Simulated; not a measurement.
# EuRbS2, a composed functional: a self-consistent calculation at fixed positions

Program: an electronic-structure code (development build), plane waves with its own PAW datasets. The cell is a known structure type with other elements put in, at an estimated volume. It was generated, and needn't be a real material.

## Input

Lengths are in Å, energies in eV and positions fractional. Keys for the starting density, mixing and convergence are left out.

```yaml
crystal:
  lattice:
    - [4.21010567, 0.0, 0.0]
    - [-2.10505283, 3.64605966, 0.0]
    - [-2.10505283, 1.21535322, 7.47252833]
  atoms:
    - { symbol: Eu, position: [0.5, 0.5, 0.5], spin: 7.0 }
    - { symbol: Rb, position: [0.0, 0.0, 0.0] }
    - { symbol: S, position: [0.23536, 0.76464, 0.70608] }
    - { symbol: S, position: [0.76464, 0.23536, 0.29392] }
kpoints:
  mp_grid: { grid: [3, 3, 1], shift: [0, 0, 0] }
magnetization:
  spin_polarized: true
scf:
  occupations: { method: fermi_dirac }
hamiltonian:
  pseudopotentials: { kind: paw }
  xc: { exchange: pbe, correlation: pbe, exx: { coeff: 0.054 } }
basis:
  ecutwfc: 420
```

## Result

The hybrid ran on the mesh above. Its free energy and density were then corrected to a 5×5×3 mesh, by adding the change that a PBE run showed between the two meshes.

- Free energy: -13845.1814 eV per cell, -3461.2953 eV per atom (its zero depends on the PAW datasets)
- Valence electrons: 38
- k-points at the start of the run: 4
- Spin: collinear
- Total spin moment of the cell: about 6.0 μB

Electrons near each atom are the smooth valence density's integral over a sphere (radii in Å: Eu 1.40, Rb 1.40, S 1.32). The spheres may overlap, only waves up to 11 Å⁻¹ are summed, and the values aren't ionic charges. The spin moments are the program's own, from other spheres that don't overlap.

| Atom | Electrons | Spin moment, μB |
|---|---|---|
| Eu 1 | 14.65 | 6.36 |
| Rb 2 | 7.49 | -0.01 |
| S 3 | 5.32 | -0.20 |
| S 4 | 5.32 | -0.20 |

Long-wave Fourier components of the smooth valence density, as its integral over the cell times exp(-iG·r), in electrons:

| h k l | d, Å | Re | Im |
|---|---|---|---|
| 0 0 1 | 7.473 | -10.3 | 0.00 |
| 0 0 2 | 3.736 | 10.4 | 0.00 |
| 0 1 0 | 3.599 | -5.25 | 0.00 |
| 1 0 0 | 3.599 | -5.25 | 0.00 |
| 1 -1 -1 | 3.599 | -5.26 | 0.00 |
| 0 1 1 | 3.467 | 9.13 | 0.00 |
| 1 0 -1 | 3.467 | 9.13 | 0.00 |
| 1 -1 0 | 3.467 | 9.13 | 0.00 |
| 1 0 1 | 3.056 | 19.3 | 0.00 |
| 0 1 -1 | 3.056 | 19.3 | 0.00 |
| 1 -1 -2 | 3.056 | 19.3 | 0.00 |
| 0 1 2 | 2.829 | -3.14 | 0.00 |
| 1 0 -2 | 2.829 | -3.14 | 0.00 |
| 1 -1 1 | 2.829 | -3.14 | 0.00 |

This state isn't known to be the ground state.
